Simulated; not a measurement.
# La2O2F2, PBE: a self-consistent calculation at fixed positions

Program: an electronic-structure code (development build), plane waves with its own PAW datasets. The cell matches entry 9009072 of the Crystallography Open Database, at 0.994 times its volume per atom.

## Input

Lengths are in Å, energies in eV and positions fractional. Keys for the starting density, mixing and convergence are left out.

```yaml
crystal:
  lattice:
    - [4.082876, 0.0, 0.0]
    - [0.0, 4.082876, 0.0]
    - [0.0, 0.0, 5.840379]
  atoms:
    - { symbol: La, position: [0.0, 0.5, 0.778] }
    - { symbol: La, position: [0.5, 0.0, 0.222] }
    - { symbol: O, position: [0.0, 0.0, 0.5] }
    - { symbol: O, position: [0.5, 0.5, 0.5] }
    - { symbol: F, position: [0.0, 0.0, 0.0] }
    - { symbol: F, position: [0.5, 0.5, 0.0] }
kpoints:
  mp_grid: { grid: [5, 5, 3], shift: [0.5, 0.5, 0.0] }
magnetization:
  spin_polarized: false
scf:
  occupations: { method: cold, width: 0.1862 }
  lower_state_search: "off"
hamiltonian:
  pseudopotentials: { kind: paw }
  xc: pbe
basis:
  ecutwfc: 420
```

## Result

- Free energy: -15261.2464 eV per cell, -2543.5411 eV per atom (its zero depends on the PAW datasets)
- Energy extrapolated to zero smearing: -15261.2464 eV per cell
- Valence electrons: 48
- k-points at the start of the run: 12
- Spin: not polarised

Electrons near each atom are the smooth valence density's integral over a sphere (radii in Å: La 1.40, O 0.95, F 0.96). The spheres may overlap, only waves up to 11 Å⁻¹ are summed, and the values aren't ionic charges.

| Atom | Electrons |
|---|---|
| La 1 | 8.20 |
| La 2 | 8.20 |
| O 3 | 5.56 |
| O 4 | 5.56 |
| F 5 | 6.78 |
| F 6 | 6.78 |

Long-wave Fourier components of the smooth valence density, as its integral over the cell times exp(-iG·r), in electrons:

| h k l | d, Å | Re | Im |
|---|---|---|---|
| 0 0 1 | 5.840 | 4.18 | 0.00 |
| 0 1 1 | 3.346 | 0.00 | -9.48 |
| 0 1 -1 | 3.346 | 0.00 | 9.48 |
| 1 0 1 | 3.346 | 0.00 | 9.48 |
| 1 0 -1 | 3.346 | 0.00 | -9.48 |
| 0 0 2 | 2.920 | 12.6 | 0.00 |
| 1 1 0 | 2.887 | 12.1 | 0.00 |
| 1 -1 0 | 2.887 | 12.1 | 0.00 |
| 1 1 1 | 2.588 | 0.85 | 0.00 |
| 1 1 -1 | 2.588 | 0.85 | 0.00 |
| 1 -1 1 | 2.588 | 0.85 | 0.00 |
| 1 -1 -1 | 2.588 | 0.85 | 0.00 |
| 0 1 2 | 2.375 | 0.00 | -1.98 |
| 0 1 -2 | 2.375 | 0.00 | 1.98 |

This state isn't known to be the ground state.
